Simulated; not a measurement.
# CdS9Pb6, PBEsol: a self-consistent calculation at fixed positions

Program: an electronic-structure code (development build), plane waves with its own PAW datasets. The cell is a known structure type with other elements put in, at an estimated volume. It was generated, and needn't be a real material.

## Input

Lengths are in Å, energies in eV and positions fractional. Keys for the starting density, mixing and convergence are left out.

```yaml
crystal:
  lattice:
    - [0.0, 4.033923, 0.0]
    - [6.904599, -2.016962, 0.0]
    - [1.91846, 0.0, -14.572119]
  atoms:
    - { symbol: Cd, position: [0.5, 0.0, 0.5] }
    - { symbol: S, position: [0.0882, 0.1764, 0.7712] }
    - { symbol: S, position: [0.9118, 0.8236, 0.2288] }
    - { symbol: S, position: [0.2108, 0.4216, 0.1256] }
    - { symbol: S, position: [0.7892, 0.5784, 0.8744] }
    - { symbol: Pb, position: [0.4475, 0.895, 0.8124] }
    - { symbol: Pb, position: [0.5525, 0.105, 0.1876] }
    - { symbol: Pb, position: [0.1511, 0.3022, 0.932] }
    - { symbol: Pb, position: [0.8489, 0.6978, 0.068] }
    - { symbol: S, position: [0.1388, 0.2776, 0.5374] }
    - { symbol: S, position: [0.8612, 0.7224, 0.4626] }
    - { symbol: S, position: [0.5, 0.0, 0.0] }
    - { symbol: Pb, position: [0.2496, 0.4992, 0.3778] }
    - { symbol: Pb, position: [0.7504, 0.5008, 0.6222] }
    - { symbol: S, position: [0.3872, 0.7744, 0.6529] }
    - { symbol: S, position: [0.6128, 0.2256, 0.3471] }
kpoints:
  mp_grid: { grid: [5, 3, 2], shift: [0.5, 0.0, 0.5] }
magnetization:
  spin_polarized: false
scf:
  occupations: { method: fermi_dirac }
  lower_state_search: "off"
hamiltonian:
  pseudopotentials: { kind: paw }
  xc: pbesol
basis:
  ecutwfc: 420
```

## Result

- Free energy: -86682.7321 eV per cell, -5417.6708 eV per atom (its zero depends on the PAW datasets)
- Energy extrapolated to zero smearing: -86682.5796 eV per cell
- Valence electrons: 158
- k-points at the start of the run: 15
- Spin: not polarised

Electrons near each atom are the smooth valence density's integral over a sphere (radii in Å: Cd 1.40, S 1.32, Pb 1.40). The spheres may overlap, only waves up to 11 Å⁻¹ are summed, and the values aren't ionic charges.

| Atom | Electrons |
|---|---|
| Cd 1 | 18.61 |
| S 2 | 5.16 |
| S 3 | 5.16 |
| S 4 | 5.15 |
| S 5 | 5.15 |
| Pb 6 | 11.91 |
| Pb 7 | 11.91 |
| Pb 8 | 11.91 |
| Pb 9 | 11.91 |
| S 10 | 5.21 |
| S 11 | 5.21 |
| S 12 | 5.17 |
| Pb 13 | 11.92 |
| Pb 14 | 11.92 |
| S 15 | 5.25 |
| S 16 | 5.25 |

Long-wave Fourier components of the smooth valence density, as its integral over the cell times exp(-iG·r), in electrons:

| h k l | d, Å | Re | Im |
|---|---|---|---|
| 0 0 1 | 14.572 | -6.54 | 0.00 |
| 0 0 2 | 7.286 | 18.8 | 0.00 |
| 0 1 0 | 6.846 | 5.83 | 0.00 |
| 0 1 1 | 6.533 | -5.09 | 0.00 |
| 0 1 -1 | 5.906 | 3.55 | 0.00 |
| 0 1 2 | 5.350 | 6.86 | 0.00 |
| 0 0 3 | 4.857 | -19.6 | 0.00 |
| 0 1 -2 | 4.693 | -9.25 | 0.00 |
| 0 1 3 | 4.231 | -19.2 | 0.00 |
| 1 0 0 | 3.869 | -18.5 | 0.00 |
| 1 -1 0 | 3.869 | -18.5 | 0.00 |
| 1 -1 -1 | 3.775 | 18.1 | 0.00 |
| 1 0 1 | 3.775 | 18.1 | 0.00 |
| 0 1 -3 | 3.738 | -48.4 | 0.00 |

This state isn't known to be the ground state.
